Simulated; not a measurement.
# Ga10Sn4, a composed functional: a self-consistent calculation at fixed positions

Program: an electronic-structure code (development build), plane waves with its own PAW datasets. The cell is a known structure type with other elements put in, at an estimated volume. It was generated, and needn't be a real material.

## Input

Lengths are in Å, energies in eV and positions fractional. Keys for the starting density, mixing and convergence are left out.

```yaml
crystal:
  lattice:
    - [9.528317, 0.0, 0.0]
    - [0.0, 9.528317, 0.0]
    - [0.0, 0.0, 2.914101]
  atoms:
    - { symbol: Ga, position: [0.5, 0.0, 0.0] }
    - { symbol: Ga, position: [0.0, 0.5, 0.0] }
    - { symbol: Ga, position: [0.2046, 0.0635, 0.0] }
    - { symbol: Ga, position: [0.9365, 0.2046, 0.0] }
    - { symbol: Ga, position: [0.7954, 0.9365, 0.0] }
    - { symbol: Ga, position: [0.0635, 0.7954, 0.0] }
    - { symbol: Ga, position: [0.7046, 0.4365, 0.0] }
    - { symbol: Ga, position: [0.4365, 0.2954, 0.0] }
    - { symbol: Ga, position: [0.2954, 0.5635, 0.0] }
    - { symbol: Ga, position: [0.5635, 0.7046, 0.0] }
    - { symbol: Sn, position: [0.6782, 0.1782, 0.5] }
    - { symbol: Sn, position: [0.8218, 0.6782, 0.5] }
    - { symbol: Sn, position: [0.3218, 0.8218, 0.5] }
    - { symbol: Sn, position: [0.1782, 0.3218, 0.5] }
kpoints:
  mp_grid: { grid: [2, 2, 6], shift: [0.0, 0.0, 0.5] }
magnetization:
  spin_polarized: false
scf:
  occupations: { method: fermi_dirac }
  lower_state_search: "off"
hamiltonian:
  pseudopotentials: { kind: paw }
  xc: { exchange: { b88: 0.84, slater: 0.16 }, correlation: pbesol }
basis:
  ecutwfc: 420
```

## Result

- Free energy: -61860.7503 eV per cell, -4418.6250 eV per atom (its zero depends on the PAW datasets)
- Energy extrapolated to zero smearing: -61860.6358 eV per cell
- Valence electrons: 186
- k-points at the start of the run: 9
- Spin: not polarised

Electrons near each atom are the smooth valence density's integral over a sphere (radii in Å: Ga 1.40, Sn 1.40). The spheres may overlap, only waves up to 11 Å⁻¹ are summed, and the values aren't ionic charges.

| Atom | Electrons |
|---|---|
| Ga 1 | 12.08 |
| Ga 2 | 12.08 |
| Ga 3 | 11.98 |
| Ga 4 | 11.98 |
| Ga 5 | 11.98 |
| Ga 6 | 11.98 |
| Ga 7 | 11.98 |
| Ga 8 | 11.98 |
| Ga 9 | 11.98 |
| Ga 10 | 11.98 |
| Sn 11 | 12.44 |
| Sn 12 | 12.44 |
| Sn 13 | 12.44 |
| Sn 14 | 12.44 |

Long-wave Fourier components of the smooth valence density, as its integral over the cell times exp(-iG·r), in electrons:

| h k l | d, Å | Re | Im |
|---|---|---|---|
| 1 1 0 | 6.737 | -8.45 | 0.00 |
| 1 -1 0 | 6.737 | -8.45 | 0.00 |
| 0 2 0 | 4.764 | -11.4 | 0.00 |
| 2 0 0 | 4.764 | -11.4 | 0.00 |
| 1 2 0 | 4.261 | 9.05 | 0.00 |
| 1 -2 0 | 4.261 | -9.05 | 0.00 |
| 2 1 0 | 4.261 | -9.05 | 0.00 |
| 2 -1 0 | 4.261 | 9.05 | 0.00 |
| 2 2 0 | 3.369 | -12.2 | 0.00 |
| 2 -2 0 | 3.369 | -12.2 | 0.00 |
| 1 3 0 | 3.013 | -25.8 | 0.00 |
| 1 -3 0 | 3.013 | -25.8 | 0.00 |
| 3 1 0 | 3.013 | -25.8 | 0.00 |
| 3 -1 0 | 3.013 | -25.8 | 0.00 |

This state isn't known to be the ground state.
